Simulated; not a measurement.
# Ir4Sn4, PBE: a self-consistent calculation at fixed positions

Program: an electronic-structure code (development build), plane waves with its own PAW datasets. The cell is a known structure type with other elements put in, then strained and with its atoms displaced. It was generated, and needn't be a real material.

## Input

Lengths are in Å, energies in eV and positions fractional. Keys for the starting density, mixing and convergence are left out.

```yaml
crystal:
  lattice:
    - [7.156185, -0.006667, -0.054485]
    - [-0.005864, 6.212696, 0.0195]
    - [-0.027326, 0.011118, 3.601068]
  atoms:
    - { symbol: Ir, position: [0.202127, 0.004378, 0.243267] }
    - { symbol: Ir, position: [0.798516, 0.994227, 0.716882] }
    - { symbol: Ir, position: [0.692132, 0.492366, 0.713188] }
    - { symbol: Ir, position: [0.300059, 0.478527, 0.256916] }
    - { symbol: Sn, position: [0.561842, 0.17664, 0.309291] }
    - { symbol: Sn, position: [0.436762, 0.795231, 0.749659] }
    - { symbol: Sn, position: [0.076259, 0.319981, 0.776252] }
    - { symbol: Sn, position: [0.942469, 0.692735, 0.195983] }
kpoints:
  mp_grid: { grid: [3, 3, 5], shift: [0.0, 0.5, 0.0] }
magnetization:
  spin_polarized: false
scf:
  occupations: { method: methfessel_paxton, width: 0.0713 }
  lower_state_search: "off"
hamiltonian:
  pseudopotentials: { kind: paw }
  xc: pbe
basis:
  ecutwfc: 420
```

## Result

- Free energy: -71837.7196 eV per cell, -8979.7149 eV per atom (its zero depends on the PAW datasets)
- Energy extrapolated to zero smearing: -71837.7197 eV per cell
- Valence electrons: 124
- k-points at the start of the run: 23
- Spin: not polarised

Electrons near each atom are the smooth valence density's integral over a sphere (radii in Å: Ir 1.40, Sn 1.40). The spheres may overlap, only waves up to 11 Å⁻¹ are summed, and the values aren't ionic charges.

| Atom | Electrons |
|---|---|
| Ir 1 | 15.87 |
| Ir 2 | 15.88 |
| Ir 3 | 15.84 |
| Ir 4 | 15.98 |
| Sn 5 | 12.49 |
| Sn 6 | 12.36 |
| Sn 7 | 12.44 |
| Sn 8 | 12.35 |

Long-wave Fourier components of the smooth valence density, as its integral over the cell times exp(-iG·r), in electrons:

| h k l | d, Å | Re | Im |
|---|---|---|---|
| 1 0 0 | 7.156 | -1.37 | -1.70 |
| 0 1 0 | 6.213 | -0.49 | -1.46 |
| 1 -1 0 | 4.695 | 4.46 | 0.54 |
| 1 1 0 | 4.687 | -0.27 | 2.53 |
| 0 0 1 | 3.601 | -3.88 | 0.50 |
| 2 0 0 | 3.578 | -11.7 | -2.18 |
| 1 0 -1 | 3.236 | 34.2 | -4.23 |
| 1 0 1 | 3.197 | -19.2 | -6.20 |
| 0 1 1 | 3.124 | -3.56 | 2.29 |
| 0 1 -1 | 3.107 | -0.09 | 6.04 |
| 0 2 0 | 3.106 | 17.0 | 2.73 |
| 2 -1 0 | 3.103 | 21.2 | -2.27 |
| 2 1 0 | 3.098 | -23.0 | 4.16 |
| 1 -1 -1 | 2.878 | 27.2 | 0.37 |

This state isn't known to be the ground state.
